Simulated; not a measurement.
# F6CaBiCs2, revPBE: a self-consistent calculation at fixed positions

Program: an electronic-structure code (development build), plane waves with its own PAW datasets. The cell is a known structure type with other elements put in, then strained and with its atoms displaced. It was generated, and needn't be a real material.

## Input

Lengths are in Å, energies in eV and positions fractional. Keys for the starting density, mixing and convergence are left out.

```yaml
crystal:
  lattice:
    - [-0.015377, 4.614759, 4.672564]
    - [4.726133, 0.013201, 4.643986]
    - [4.782334, 4.642382, -0.043]
  atoms:
    - { symbol: F, position: [0.754318, 0.235081, 0.246001] }
    - { symbol: F, position: [0.242408, 0.76234, 0.240272] }
    - { symbol: F, position: [0.241207, 0.754287, 0.761154] }
    - { symbol: F, position: [0.758469, 0.239135, 0.759829] }
    - { symbol: F, position: [0.237626, 0.22765, 0.772068] }
    - { symbol: F, position: [0.760851, 0.75965, 0.238588] }
    - { symbol: Ca, position: [0.499781, 0.505507, 0.500121] }
    - { symbol: Bi, position: [0.989532, 0.011053, 0.987838] }
    - { symbol: Cs, position: [0.25536, 0.239329, 0.252181] }
    - { symbol: Cs, position: [0.75695, 0.759406, 0.750312] }
kpoints:
  mp_grid: { grid: [4, 4, 4], shift: [0.5, 0.0, 0.0] }
magnetization:
  spin_polarized: false
scf:
  occupations: { method: fermi_dirac, width: 0.0589 }
  lower_state_search: "off"
hamiltonian:
  pseudopotentials: { kind: paw }
  xc: revpbe
basis:
  ecutwfc: 420
```

## Result

- Free energy: -30450.9813 eV per cell, -3045.0981 eV per atom (its zero depends on the PAW datasets)
- Energy extrapolated to zero smearing: -30450.9577 eV per cell
- Valence electrons: 85
- k-points at the start of the run: 32
- Spin: not polarised

Electrons near each atom are the smooth valence density's integral over a sphere (radii in Å: F 0.96, Ca 1.40, Bi 1.40, Cs 1.40). The spheres may overlap, only waves up to 11 Å⁻¹ are summed, and the values aren't ionic charges.

| Atom | Electrons |
|---|---|
| F 1 | 6.69 |
| F 2 | 6.70 |
| F 3 | 6.70 |
| F 4 | 6.74 |
| F 5 | 6.72 |
| F 6 | 6.71 |
| Ca 7 | 8.37 |
| Bi 8 | 12.81 |
| Cs 9 | 6.71 |
| Cs 10 | 6.72 |

Long-wave Fourier components of the smooth valence density, as its integral over the cell times exp(-iG·r), in electrons:

| h k l | d, Å | Re | Im |
|---|---|---|---|
| 0 0 1 | 5.460 | 6.67 | 0.79 |
| 1 0 0 | 5.417 | 6.14 | 0.74 |
| 1 1 1 | 5.395 | 5.42 | 1.14 |
| 0 1 0 | 5.375 | 7.73 | -0.41 |
| 0 1 1 | 4.761 | 20.3 | -0.26 |
| 1 1 0 | 4.679 | 20.5 | 0.05 |
| 1 0 1 | 4.622 | 20.3 | 1.60 |
| 1 0 -1 | 3.363 | 10.8 | -1.20 |
| 1 1 2 | 3.331 | 10.4 | 0.51 |
| 1 2 1 | 3.312 | 10.4 | -2.06 |
| 1 -1 0 | 3.302 | 10.2 | 0.85 |
| 0 1 -1 | 3.293 | 10.4 | -1.49 |
| 2 1 1 | 3.283 | 10.2 | 0.80 |
| 0 1 2 | 2.878 | 1.85 | 0.78 |

This state isn't known to be the ground state.
